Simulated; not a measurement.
# IrRb2F6, r2SCAN: a self-consistent calculation at fixed positions

Program: an electronic-structure code (development build), plane waves with its own PAW datasets. The cell matches entry 2216659 of the Crystallography Open Database, at 1.020 times its volume per atom.

## Input

Lengths are in Å, energies in eV and positions fractional. Keys for the starting density, mixing and convergence are left out.

```yaml
crystal:
  lattice:
    - [3.005221, 5.205195, 0.0]
    - [-3.005221, 5.205195, 0.0]
    - [0.0, 0.0, 4.824921]
  atoms:
    - { symbol: Ir, position: [0.0, 0.0, 0.5] }
    - { symbol: Rb, position: [0.6667, 0.6666, 0.20338] }
    - { symbol: Rb, position: [0.3333, 0.3334, 0.79662] }
    - { symbol: F, position: [0.15652, 0.15648, 0.2798] }
    - { symbol: F, position: [0.687, 0.15652, 0.2798] }
    - { symbol: F, position: [0.15648, 0.687, 0.2798] }
    - { symbol: F, position: [0.313, 0.84352, 0.7202] }
    - { symbol: F, position: [0.84352, 0.84348, 0.7202] }
    - { symbol: F, position: [0.84348, 0.313, 0.7202] }
kpoints:
  mp_grid: { grid: [4, 4, 4], shift: [0.0, 0.0, 0.0] }
magnetization:
  spin_polarized: false
scf:
  occupations: { method: fermi_dirac }
  lower_state_search: "off"
hamiltonian:
  pseudopotentials: { kind: paw }
  xc: r2scan
basis:
  ecutwfc: 500
```

## Result

- Free energy: -23367.6288 eV per cell, -2596.4032 eV per atom (its zero depends on the PAW datasets)
- Energy extrapolated to zero smearing: -23367.4993 eV per cell
- Valence electrons: 77
- k-points at the start of the run: 24
- Spin: not polarised

Electrons near each atom are the smooth valence density's integral over a sphere (radii in Å: Ir 1.40, Rb 1.40, F 0.96). The spheres may overlap, only waves up to 11 Å⁻¹ are summed, and the values aren't ionic charges.

| Atom | Electrons |
|---|---|
| Ir 1 | 16.49 |
| Rb 2 | 7.44 |
| Rb 3 | 7.44 |
| F 4 | 6.74 |
| F 5 | 6.74 |
| F 6 | 6.74 |
| F 7 | 6.74 |
| F 8 | 6.74 |
| F 9 | 6.74 |

Long-wave Fourier components of the smooth valence density, as its integral over the cell times exp(-iG·r), in electrons:

| h k l | d, Å | Re | Im |
|---|---|---|---|
| 0 1 0 | 5.205 | 16.5 | 0.00 |
| 1 1 0 | 5.205 | 16.5 | 0.00 |
| 1 0 0 | 5.205 | 16.5 | 0.00 |
| 0 0 1 | 4.825 | -16.7 | 0.00 |
| 0 1 1 | 3.538 | -14.4 | 0.00 |
| 0 1 -1 | 3.538 | -13.8 | 0.00 |
| 1 0 1 | 3.538 | -14.4 | 0.00 |
| 1 0 -1 | 3.538 | -13.8 | 0.00 |
| 1 1 1 | 3.538 | -13.8 | 0.00 |
| 1 1 -1 | 3.538 | -14.4 | 0.00 |
| 1 2 0 | 3.005 | 7.48 | -0.01 |
| 1 -1 0 | 3.005 | 7.48 | -0.01 |
| 2 1 0 | 3.005 | 7.48 | 0.01 |
| 0 2 0 | 2.603 | -9.82 | 0.00 |

This state isn't known to be the ground state.
